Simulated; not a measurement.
# Sr2ReMgO6, PBE: a self-consistent calculation at fixed positions

Program: an electronic-structure code (development build), plane waves with its own PAW datasets. The cell is a known structure type with other elements put in, then strained and with its atoms displaced. It was generated, and needn't be a real material.

## Input

Lengths are in Å, energies in eV and positions fractional. Keys for the starting density, mixing and convergence are left out.

```yaml
crystal:
  lattice:
    - [-0.005263, 5.731623, -0.009734]
    - [5.726004, -0.005644, 0.010297]
    - [2.851077, 2.869257, -4.095521]
  atoms:
    - { symbol: Sr, position: [0.244982, 0.746311, 0.498983] }
    - { symbol: Sr, position: [0.740125, 0.238964, 0.512066] }
    - { symbol: Re, position: [0.997846, 0.992034, 0.007626] }
    - { symbol: Mg, position: [0.496913, 0.490387, 0.005424] }
    - { symbol: O, position: [0.253196, 0.238677, 0.506589] }
    - { symbol: O, position: [0.733006, 0.770782, 0.494288] }
    - { symbol: O, position: [0.198221, 0.274709, 0.010445] }
    - { symbol: O, position: [0.792513, 0.732093, 0.987148] }
    - { symbol: O, position: [0.269587, 0.78123, 0.989122] }
    - { symbol: O, position: [0.727432, 0.221931, 0.014926] }
kpoints:
  mp_grid: { grid: [4, 4, 5], shift: [0.5, 0.0, 0.5] }
magnetization:
  spin_polarized: false
scf:
  occupations: { method: fermi_dirac }
  lower_state_search: "off"
hamiltonian:
  pseudopotentials: { kind: paw }
  xc: pbe
basis:
  ecutwfc: 420
```

## Result

- Free energy: -23294.1046 eV per cell, -2329.4105 eV per atom (its zero depends on the PAW datasets)
- Energy extrapolated to zero smearing: -23294.0208 eV per cell
- Valence electrons: 81
- k-points at the start of the run: 40
- Spin: not polarised

Electrons near each atom are the smooth valence density's integral over a sphere (radii in Å: Sr 1.40, Re 1.40, Mg 1.40, O 0.95). The spheres may overlap, only waves up to 11 Å⁻¹ are summed, and the values aren't ionic charges.

| Atom | Electrons |
|---|---|
| Sr 1 | 7.99 |
| Sr 2 | 7.99 |
| Re 3 | 14.02 |
| Mg 4 | 9.64 |
| O 5 | 5.65 |
| O 6 | 5.66 |
| O 7 | 5.67 |
| O 8 | 5.67 |
| O 9 | 5.68 |
| O 10 | 5.67 |

Long-wave Fourier components of the smooth valence density, as its integral over the cell times exp(-iG·r), in electrons:

| h k l | d, Å | Re | Im |
|---|---|---|---|
| 1 0 1 | 4.703 | 5.42 | -0.08 |
| 0 1 0 | 4.702 | 4.80 | -0.01 |
| 1 0 0 | 4.689 | 3.64 | 0.03 |
| 0 1 1 | 4.684 | 1.27 | -0.18 |
| 0 0 1 | 4.096 | 16.2 | -0.36 |
| 1 -1 0 | 4.055 | 15.1 | 0.32 |
| 1 1 1 | 4.047 | 16.0 | -0.38 |
| 1 -1 1 | 2.889 | 14.3 | -1.68 |
| 1 1 0 | 2.880 | 14.2 | 1.69 |
| 1 1 2 | 2.878 | 14.5 | -0.45 |
| 1 -1 -1 | 2.874 | 13.6 | -0.27 |
| 2 0 1 | 2.866 | 15.7 | 0.55 |
| 0 2 1 | 2.863 | 15.3 | 1.55 |
| 0 1 -1 | 2.469 | -0.13 | 0.02 |

This state isn't known to be the ground state.
